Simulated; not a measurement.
# ScMg2P2, a composed functional: a self-consistent calculation at fixed positions

Program: an electronic-structure code (development build), plane waves with its own PAW datasets. The cell is a known structure type with other elements put in, then strained and with its atoms displaced. It was generated, and needn't be a real material.

## Input

Lengths are in Å, energies in eV and positions fractional. Keys for the starting density, mixing and convergence are left out.

```yaml
crystal:
  lattice:
    - [2.064669, 3.593184, 0.024692]
    - [-2.03465, 3.575852, 0.01972]
    - [0.008167, 0.042125, 7.163486]
  atoms:
    - { symbol: Sc, position: [0.979272, 0.978574, 0.964798] }
    - { symbol: Mg, position: [0.45932, 0.219136, 0.603122] }
    - { symbol: Mg, position: [0.683558, 0.65944, 0.381273] }
    - { symbol: P, position: [0.374324, 0.310427, 0.276253] }
    - { symbol: P, position: [0.660479, 0.672196, 0.777421] }
kpoints:
  mp_grid: { grid: [5, 5, 3], shift: [0.0, 0.0, 0.5] }
magnetization:
  spin_polarized: false
scf:
  occupations: { method: fermi_dirac }
  lower_state_search: "off"
hamiltonian:
  pseudopotentials: { kind: paw }
  xc: { exchange: pbe, correlation: pbe }
basis:
  ecutwfc: 420
```

## Result

- Free energy: -7497.5656 eV per cell, -1499.5131 eV per atom (its zero depends on the PAW datasets)
- Energy extrapolated to zero smearing: -7497.5166 eV per cell
- Valence electrons: 41
- k-points at the start of the run: 38
- Spin: not polarised

Electrons near each atom are the smooth valence density's integral over a sphere (radii in Å: Sc 1.40, Mg 1.40, P 1.39). The spheres may overlap, only waves up to 11 Å⁻¹ are summed, and the values aren't ionic charges.

| Atom | Electrons |
|---|---|
| Sc 1 | 9.37 |
| Mg 2 | 9.25 |
| Mg 3 | 9.19 |
| P 4 | 4.61 |
| P 5 | 4.61 |

Long-wave Fourier components of the smooth valence density, as its integral over the cell times exp(-iG·r), in electrons:

| h k l | d, Å | Re | Im |
|---|---|---|---|
| 0 0 1 | 7.163 | -4.58 | 1.43 |
| 1 1 0 | 3.584 | -2.90 | 2.55 |
| 0 0 2 | 3.582 | 4.27 | 5.21 |
| 1 0 0 | 3.571 | -6.57 | 6.32 |
| 0 1 0 | 3.546 | 2.39 | -0.22 |
| 1 1 1 | 3.221 | 6.95 | 2.34 |
| 1 0 1 | 3.206 | 16.5 | -2.42 |
| 1 1 -1 | 3.190 | 16.4 | -1.73 |
| 1 0 -1 | 3.186 | 12.0 | -1.59 |
| 0 1 1 | 3.183 | 12.6 | 7.49 |
| 0 1 -1 | 3.173 | 3.52 | -2.12 |
| 1 1 2 | 2.549 | 15.0 | 3.44 |
| 1 0 2 | 2.539 | -3.65 | 5.77 |
| 0 1 2 | 2.525 | -6.18 | -3.39 |

This state isn't known to be the ground state.
